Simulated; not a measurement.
# S2Ni4, a composed functional: a self-consistent calculation at fixed positions

Program: an electronic-structure code (development build), plane waves with its own PAW datasets. The cell is a known structure type with other elements put in, then strained and with its atoms displaced. It was generated, and needn't be a real material.

## Input

Lengths are in Å, energies in eV and positions fractional. Keys for the starting density, mixing and convergence are left out.

```yaml
crystal:
  lattice:
    - [4.525399, -0.002048, -0.000849]
    - [-0.002048, 4.521259, -0.00241]
    - [-0.000849, -0.00241, 4.514965]
  atoms:
    - { symbol: S, position: [0.988011, 0.01517, 0.004598] }
    - { symbol: S, position: [0.493246, 0.507325, 0.514755] }
    - { symbol: Ni, position: [0.278339, 0.2641, 0.263318] }
    - { symbol: Ni, position: [0.213623, 0.727231, 0.749969] }
    - { symbol: Ni, position: [0.746189, 0.737879, 0.276253] }
    - { symbol: Ni, position: [0.739985, 0.224159, 0.74096] }
kpoints:
  mp_grid: { grid: [4, 4, 4], shift: [0.0, 0.0, 0.5] }
magnetization:
  spin_polarized: false
scf:
  occupations: { method: methfessel_paxton, width: 0.0302 }
  lower_state_search: "off"
hamiltonian:
  pseudopotentials: { kind: paw }
  xc:
    exchange: { pbe: { weight: 1.0, kappa: 0.657, mu: 0.2011 } }
    correlation: pbesol
basis:
  ecutwfc: 420
```

## Result

- Free energy: -25139.4698 eV per cell, -4189.9116 eV per atom (its zero depends on the PAW datasets)
- Energy extrapolated to zero smearing: -25139.4697 eV per cell
- Valence electrons: 84
- k-points at the start of the run: 32
- Spin: not polarised

Electrons near each atom are the smooth valence density's integral over a sphere (radii in Å: S 1.32, Ni 1.38). The spheres may overlap, only waves up to 11 Å⁻¹ are summed, and the values aren't ionic charges.

| Atom | Electrons |
|---|---|
| S 1 | 6.38 |
| S 2 | 6.98 |
| Ni 3 | 18.17 |
| Ni 4 | 18.13 |
| Ni 5 | 18.13 |
| Ni 6 | 18.26 |

Long-wave Fourier components of the smooth valence density, as its integral over the cell times exp(-iG·r), in electrons:

| h k l | d, Å | Re | Im |
|---|---|---|---|
| 1 0 0 | 4.525 | -0.59 | 0.76 |
| 0 1 0 | 4.521 | -2.30 | -0.15 |
| 0 0 1 | 4.515 | -4.77 | 0.51 |
| 1 -1 0 | 3.200 | 5.80 | -1.01 |
| 1 1 0 | 3.197 | 5.07 | 10.4 |
| 1 0 -1 | 3.197 | 6.31 | -6.35 |
| 0 1 -1 | 3.196 | 6.12 | -2.99 |
| 1 0 1 | 3.196 | 5.85 | 3.18 |
| 0 1 1 | 3.193 | 5.71 | 1.44 |
| 1 -1 1 | 2.611 | -4.42 | -49.7 |
| 1 1 -1 | 2.610 | 7.73 | -49.0 |
| 1 -1 -1 | 2.610 | -0.48 | 50.3 |
| 1 1 1 | 2.608 | -2.90 | 48.4 |
| 2 0 0 | 2.263 | -41.5 | -2.72 |

This state isn't known to be the ground state.
